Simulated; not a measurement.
# Sr2Au2Bi2, PBE: a self-consistent calculation at fixed positions

Program: an electronic-structure code (development build), plane waves with its own PAW datasets. The cell is strained, with displaced atoms. It was generated, and needn't be a real material.

## Input

Lengths are in Å, energies in eV and positions fractional. Keys for the starting density, mixing and convergence are left out.

```yaml
crystal:
  lattice:
    - [2.457822, 4.246945, -0.00605]
    - [-2.456571, 4.246222, 0.002093]
    - [-0.014735, -0.004134, 8.850815]
  atoms:
    - { symbol: Sr, position: [0.329299, 0.332682, 0.241712] }
    - { symbol: Sr, position: [0.67575, 0.662182, 0.744736] }
    - { symbol: Au, position: [0.999756, 0.000372, 0.004368] }
    - { symbol: Au, position: [0.982026, 0.005214, 0.500131] }
    - { symbol: Bi, position: [0.330935, 0.339396, 0.750479] }
    - { symbol: Bi, position: [0.664338, 0.672373, 0.244136] }
kpoints:
  mp_grid: { grid: [4, 4, 2], shift: [0.5, 0.5, 0.0] }
magnetization:
  spin_polarized: false
scf:
  occupations: { method: fermi_dirac }
  lower_state_search: "off"
hamiltonian:
  pseudopotentials: { kind: paw }
  xc: pbe
basis:
  ecutwfc: 420
```

## Result

- Free energy: -58179.0517 eV per cell, -9696.5086 eV per atom (its zero depends on the PAW datasets)
- Energy extrapolated to zero smearing: -58179.0078 eV per cell
- Valence electrons: 88
- k-points at the start of the run: 16
- Spin: not polarised

Electrons near each atom are the smooth valence density's integral over a sphere (radii in Å: Sr 1.40, Au 1.40, Bi 1.40). The spheres may overlap, only waves up to 11 Å⁻¹ are summed, and the values aren't ionic charges.

| Atom | Electrons |
|---|---|
| Sr 1 | 8.23 |
| Sr 2 | 8.23 |
| Au 3 | 17.64 |
| Au 4 | 17.64 |
| Bi 5 | 13.00 |
| Bi 6 | 13.00 |

Long-wave Fourier components of the smooth valence density, as the integral over the cell of the density times exp(-iG·r), in electrons:

| h k l | d, Å | Re | Im |
|---|---|---|---|
| 0 0 1 | 8.851 | 0.71 | -0.46 |
| 0 0 2 | 4.425 | -4.98 | -2.74 |
| 1 0 0 | 4.254 | 13.1 | 1.63 |
| 0 1 0 | 4.253 | 12.5 | -0.24 |
| 1 1 0 | 4.247 | 12.3 | 1.41 |
| 1 0 -1 | 3.839 | -6.89 | -1.77 |
| 0 1 1 | 3.837 | 6.76 | -0.89 |
| 1 1 -1 | 3.830 | 6.89 | -1.00 |
| 0 1 -1 | 3.830 | -7.23 | 1.47 |
| 1 0 1 | 3.829 | 6.53 | -1.68 |
| 1 1 1 | 3.827 | -7.35 | -0.99 |
| 1 0 -2 | 3.072 | 35.9 | 1.46 |
| 0 1 2 | 3.070 | 37.2 | -0.65 |
| 1 1 -2 | 3.066 | 37.3 | 0.73 |

This state isn't known to be the ground state.
